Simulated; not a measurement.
# CaMgC2O6, r2SCAN: a self-consistent calculation at fixed positions

Program: an electronic-structure code (development build), plane waves with its own PAW datasets. The cell is strained, with displaced atoms. It was generated, and needn't be a real material.

## Input

Lengths are in Å, energies in eV and positions fractional. Keys for the starting density, mixing and convergence are left out.

```yaml
crystal:
  lattice:
    - [4.75299, 0.078969, -0.040463]
    - [-2.308105, 4.080628, -0.022227]
    - [-2.398715, 1.279339, 5.255513]
  atoms:
    - { symbol: Ca, position: [0.014731, 0.005908, 0.004916] }
    - { symbol: Mg, position: [0.514756, 0.500489, 0.505255] }
    - { symbol: C, position: [0.249351, 0.757791, 0.727718] }
    - { symbol: C, position: [0.7398, 0.218437, 0.270758] }
    - { symbol: O, position: [0.514511, 0.718662, 0.739149] }
    - { symbol: O, position: [0.297967, 0.034789, 0.740641] }
    - { symbol: O, position: [0.992129, 0.519226, 0.735914] }
    - { symbol: O, position: [0.524498, 0.291201, 0.273866] }
    - { symbol: O, position: [0.73583, 0.972748, 0.259387] }
    - { symbol: O, position: [0.035355, 0.475862, 0.287276] }
kpoints:
  mp_grid: { grid: [5, 5, 4], shift: [0.0, 0.5, 0.5] }
magnetization:
  spin_polarized: false
scf:
  occupations: { method: fermi_dirac }
  lower_state_search: "off"
hamiltonian:
  pseudopotentials: { kind: paw }
  xc: r2scan
basis:
  ecutwfc: 500
```

## Result

- Free energy: -7669.3791 eV per cell, -766.9379 eV per atom (its zero depends on the PAW datasets)
- Energy extrapolated to zero smearing: -7669.3791 eV per cell
- Valence electrons: 64
- k-points at the start of the run: 50
- Spin: not polarised

Electrons near each atom are the smooth valence density's integral over a sphere (radii in Å: Ca 1.40, Mg 1.40, C 1.06, O 0.95). The spheres may overlap, only waves up to 11 Å⁻¹ are summed, and the values aren't ionic charges.

| Atom | Electrons |
|---|---|
| Ca 1 | 8.53 |
| Mg 2 | 9.62 |
| C 3 | 6.39 |
| C 4 | 6.53 |
| O 5 | 6.00 |
| O 6 | 6.11 |
| O 7 | 6.16 |
| O 8 | 6.13 |
| O 9 | 6.21 |
| O 10 | 5.98 |

Long-wave Fourier components of the smooth valence density, as the integral over the cell of the density times exp(-iG·r), in electrons:

| h k l | d, Å | Re | Im |
|---|---|---|---|
| 0 0 1 | 5.248 | -5.19 | 0.21 |
| 1 0 0 | 4.011 | -3.20 | 0.64 |
| 0 1 0 | 4.004 | -2.93 | -0.51 |
| 1 -1 -1 | 3.933 | -2.36 | 0.58 |
| 1 0 -1 | 3.727 | 0.34 | 0.07 |
| 0 1 1 | 3.619 | 1.58 | -0.37 |
| 1 -1 0 | 3.600 | 1.76 | -0.02 |
| 0 1 -1 | 2.874 | 25.1 | 0.80 |
| 1 -1 -2 | 2.831 | 22.0 | 0.04 |
| 1 0 1 | 2.829 | 23.0 | -2.10 |
| 0 0 2 | 2.624 | -15.7 | 1.01 |
| 1 0 -2 | 2.545 | 1.66 | -1.01 |
| 1 -1 1 | 2.483 | 2.26 | 0.18 |
| 0 1 2 | 2.477 | 1.81 | -1.16 |

This state isn't known to be the ground state.
